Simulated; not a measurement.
# RuGa9, PBE: a self-consistent calculation at fixed positions

Program: an electronic-structure code (development build), plane waves with its own PAW datasets. The system is an isolated atom, molecule or cluster in a periodic box.

## Input

Lengths are in Å, energies in eV and positions fractional. Keys for the starting density, mixing and convergence are left out.

```yaml
crystal:
  lattice:
    - [15.136655, 0.0, 0.0]
    - [0.0, 15.033473, 0.0]
    - [0.0, 0.0, 15.328253]
  atoms:
    - { symbol: Ru, position: [0.499992617, 0.502367754, 0.485885519], spin: 2 }
    - { symbol: Ga, position: [0.653471202, 0.472144167, 0.591181284] }
    - { symbol: Ga, position: [0.511658843, 0.401502878, 0.644866974] }
    - { symbol: Ga, position: [0.442481113, 0.549578145, 0.657802694] }
    - { symbol: Ga, position: [0.582469773, 0.624756378, 0.604350273] }
    - { symbol: Ga, position: [0.633582412, 0.446459187, 0.417204146] }
    - { symbol: Ga, position: [0.444230663, 0.34890719, 0.492221192] }
    - { symbol: Ga, position: [0.542224853, 0.65109281, 0.438256924] }
    - { symbol: Ga, position: [0.346528798, 0.556782762, 0.511809352] }
    - { symbol: Ga, position: [0.448138485, 0.491951901, 0.342197306] }
kpoints:
  mp_grid: { grid: [1, 1, 1], shift: [0.0, 0.0, 0.0] }
magnetization:
  spin_polarized: true
scf:
  occupations: { method: fermi_dirac, width: 0.0539 }
hamiltonian:
  pseudopotentials: { kind: paw }
  xc: pbe
basis:
  ecutwfc: 420
```

## Result

- Free energy: -39918.1449 eV per cell, -3991.8145 eV per atom (its zero depends on the PAW datasets)
- Energy extrapolated to zero smearing: -39918.0984 eV per cell
- Valence electrons: 133
- k-points at the start of the run: 1
- Spin: collinear
- Total spin moment of the cell: about 2.3 μB

Electrons near each atom are the smooth valence density's integral over a sphere (radii in Å: Ru 1.40, Ga 1.40). The spheres may overlap, only waves up to 11 Å⁻¹ are summed, and the values aren't ionic charges. The spin moments are the program's own, from other spheres that don't overlap.

| Atom | Electrons | Spin moment, μB |
|---|---|---|
| Ru 1 | 15.43 | 0.16 |
| Ga 2 | 11.88 | 0.08 |
| Ga 3 | 11.91 | 0.07 |
| Ga 4 | 11.92 | 0.07 |
| Ga 5 | 11.90 | 0.08 |
| Ga 6 | 11.81 | 0.05 |
| Ga 7 | 11.79 | 0.05 |
| Ga 8 | 11.82 | 0.05 |
| Ga 9 | 11.77 | 0.05 |
| Ga 10 | 11.86 | 0.01 |

Long-wave Fourier components of the smooth valence density, as its integral over the cell times exp(-iG·r), in electrons:

| h k l | d, Å | Re | Im |
|---|---|---|---|
| 0 0 1 | 15.328 | -107 | 12.7 |
| 1 0 0 | 15.137 | -111 | 7.18 |
| 0 1 0 | 15.034 | -111 | 3.14 |
| 1 0 1 | 10.770 | 84.5 | -16.4 |
| 1 0 -1 | 10.770 | 91.1 | 4.12 |
| 0 1 1 | 10.733 | 87.0 | -13.1 |
| 0 1 -1 | 10.733 | 89.5 | 7.59 |
| 1 1 0 | 10.667 | 91.3 | -8.08 |
| 1 -1 0 | 10.667 | 92.1 | -3.24 |
| 1 1 1 | 8.755 | -68.0 | 15.4 |
| 1 1 -1 | 8.755 | -73.9 | -0.83 |
| 1 -1 1 | 8.755 | -69.5 | 11.3 |
| 1 -1 -1 | 8.755 | -75.1 | -5.07 |
| 0 0 2 | 7.664 | 48.7 | -13.8 |

This state isn't known to be the ground state.
